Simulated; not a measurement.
# Ga4W6, r2SCAN with spin-orbit coupling: a self-consistent calculation at fixed positions

Program: an electronic-structure code (development build), plane waves with its own PAW datasets. The cell is a known structure type with other elements put in, at an estimated volume. It was generated, and needn't be a real material.

## Input

Lengths are in Å, energies in eV and positions fractional. Keys for the starting density, mixing and convergence are left out.

```yaml
crystal:
  lattice:
    - [3.039489, 5.264546, 0.0]
    - [-3.039489, 5.264546, 0.0]
    - [0.0, -3.509698, 5.554862]
  atoms:
    - { symbol: Ga, position: [0.3475, 0.3475, 0.0425] }
    - { symbol: Ga, position: [0.1525, 0.1525, 0.4575] }
    - { symbol: Ga, position: [0.6525, 0.6525, 0.9575] }
    - { symbol: Ga, position: [0.8475, 0.8475, 0.5425] }
    - { symbol: W, position: [0.556, 0.944, 0.75] }
    - { symbol: W, position: [0.25, 0.556, 0.75] }
    - { symbol: W, position: [0.944, 0.25, 0.75] }
    - { symbol: W, position: [0.444, 0.056, 0.25] }
    - { symbol: W, position: [0.75, 0.444, 0.25] }
    - { symbol: W, position: [0.056, 0.75, 0.25] }
kpoints:
  mp_grid: { grid: [4, 4, 3], shift: [0.5, 0.5, 0.0] }
magnetization:
  noncollinear: true
  spin_orbit: true
scf:
  occupations: { method: fermi_dirac, width: 0.035 }
hamiltonian:
  pseudopotentials: { kind: paw_fr }
  xc: r2scan
basis:
  ecutwfc: 500
```

## Result

- Free energy: -77374.3272 eV per cell, -7737.4327 eV per atom (its zero depends on the PAW datasets)
- Energy extrapolated to zero smearing: -77374.3088 eV per cell
- Valence electrons: 136
- k-points at the start of the run: 16
- Spin: spinor wavefunctions, with every site's spin moment under 0.01 μB

Electrons near each atom are the smooth valence density's integral over a sphere (radii in Å: Ga 1.40, W 1.40). The spheres may overlap, only waves up to 11 Å⁻¹ are summed, and the values aren't ionic charges.

| Atom | Electrons |
|---|---|
| Ga 1 | 13.21 |
| Ga 2 | 13.21 |
| Ga 3 | 13.21 |
| Ga 4 | 13.21 |
| W 5 | 12.30 |
| W 6 | 12.30 |
| W 7 | 12.30 |
| W 8 | 12.30 |
| W 9 | 12.30 |
| W 10 | 12.30 |

Long-wave Fourier components of the smooth valence density, as its integral over the cell times exp(-iG·r), in electrons:

| h k l | d, Å | Re | Im |
|---|---|---|---|
| 0 1 -1 | 4.451 | -21.0 | 0.00 |
| 1 0 -1 | 4.451 | -21.0 | 0.00 |
| 1 1 0 | 4.451 | -21.0 | 0.00 |
| 1 1 -2 | 3.267 | -24.4 | 0.00 |
| 0 1 1 | 3.267 | -24.4 | 0.00 |
| 1 0 1 | 3.267 | -24.4 | 0.00 |
| 1 -1 0 | 3.039 | 15.4 | 0.00 |
| 1 2 -1 | 3.039 | 15.4 | 0.00 |
| 2 1 -1 | 3.039 | 15.4 | 0.00 |
| 0 0 2 | 2.777 | -9.59 | 0.00 |
| 1 -1 1 | 2.666 | -31.6 | 0.00 |
| 1 -1 -1 | 2.666 | 31.6 | 0.00 |
| 1 2 0 | 2.666 | -31.6 | 0.00 |
| 1 2 -2 | 2.666 | 31.6 | 0.00 |

This state isn't known to be the ground state.
